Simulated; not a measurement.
# LuBr6Zr, HSE06: a self-consistent calculation at fixed positions

Program: an electronic-structure code (development build), plane waves with its own PAW datasets. The cell is a known structure type with other elements put in, at an estimated volume. It was generated, and needn't be a real material.

## Input

Lengths are in Å, energies in eV and positions fractional. Keys for the starting density, mixing and convergence are left out.

```yaml
crystal:
  lattice:
    - [0.0, 5.38378, 5.38378]
    - [5.38378, 0.0, 5.38378]
    - [5.38378, 5.38378, 0.0]
  atoms:
    - { symbol: Lu, position: [0.5, 0.5, 0.5] }
    - { symbol: Br, position: [0.24318, 0.24318, 0.75682] }
    - { symbol: Br, position: [0.75682, 0.75682, 0.24318] }
    - { symbol: Br, position: [0.75682, 0.24318, 0.24318] }
    - { symbol: Br, position: [0.24318, 0.75682, 0.75682] }
    - { symbol: Br, position: [0.24318, 0.75682, 0.24318] }
    - { symbol: Br, position: [0.75682, 0.24318, 0.75682] }
    - { symbol: Zr, position: [0.0, 0.0, 0.0] }
kpoints:
  mp_grid: { grid: [2, 2, 2], shift: [0, 0, 0] }
magnetization:
  spin_polarized: false
scf:
  occupations: { method: methfessel_paxton, width: 0.0191 }
hamiltonian:
  pseudopotentials: { kind: paw }
  xc: hse06
basis:
  ecutwfc: 420
```

## Result

The hybrid ran on the mesh above. Its free energy and density were then corrected to a 3×3×3 mesh, by adding the change that a PBE run showed between the two meshes.

- Free energy: -35640.4284 eV per cell, -4455.0535 eV per atom (its zero depends on the PAW datasets)
- Valence electrons: 79
- k-points at the start of the run: 3
- Spin: not polarised

Electrons near each atom are the smooth valence density's integral over a sphere (radii in Å: Lu 1.40, Br 1.40, Zr 1.40). The spheres may overlap, only waves up to 11 Å⁻¹ are summed, and the values aren't ionic charges.

| Atom | Electrons |
|---|---|
| Lu 1 | 22.71 |
| Br 2 | 6.18 |
| Br 3 | 6.18 |
| Br 4 | 6.18 |
| Br 5 | 6.18 |
| Br 6 | 6.18 |
| Br 7 | 6.18 |
| Zr 8 | 9.93 |

Long-wave Fourier components of the smooth valence density, as its integral over the cell times exp(-iG·r), in electrons:

| h k l | d, Å | Re | Im |
|---|---|---|---|
| 0 0 1 | 6.217 | -11.0 | 0.00 |
| 0 1 0 | 6.217 | -11.0 | 0.00 |
| 1 0 0 | 6.217 | -11.0 | 0.00 |
| 1 1 1 | 6.217 | -11.0 | 0.00 |
| 0 1 1 | 5.384 | 41.1 | 0.00 |
| 1 0 1 | 5.384 | 41.1 | 0.00 |
| 1 1 0 | 5.384 | 41.1 | 0.00 |
| 0 1 -1 | 3.807 | 18.3 | 0.00 |
| 1 0 -1 | 3.807 | 18.3 | 0.00 |
| 1 1 2 | 3.807 | 18.3 | 0.00 |
| 1 2 1 | 3.807 | 18.3 | 0.00 |
| 1 -1 0 | 3.807 | 18.3 | 0.00 |
| 2 1 1 | 3.807 | 18.3 | 0.00 |
| 0 1 2 | 3.247 | -11.8 | 0.00 |

This state isn't known to be the ground state.
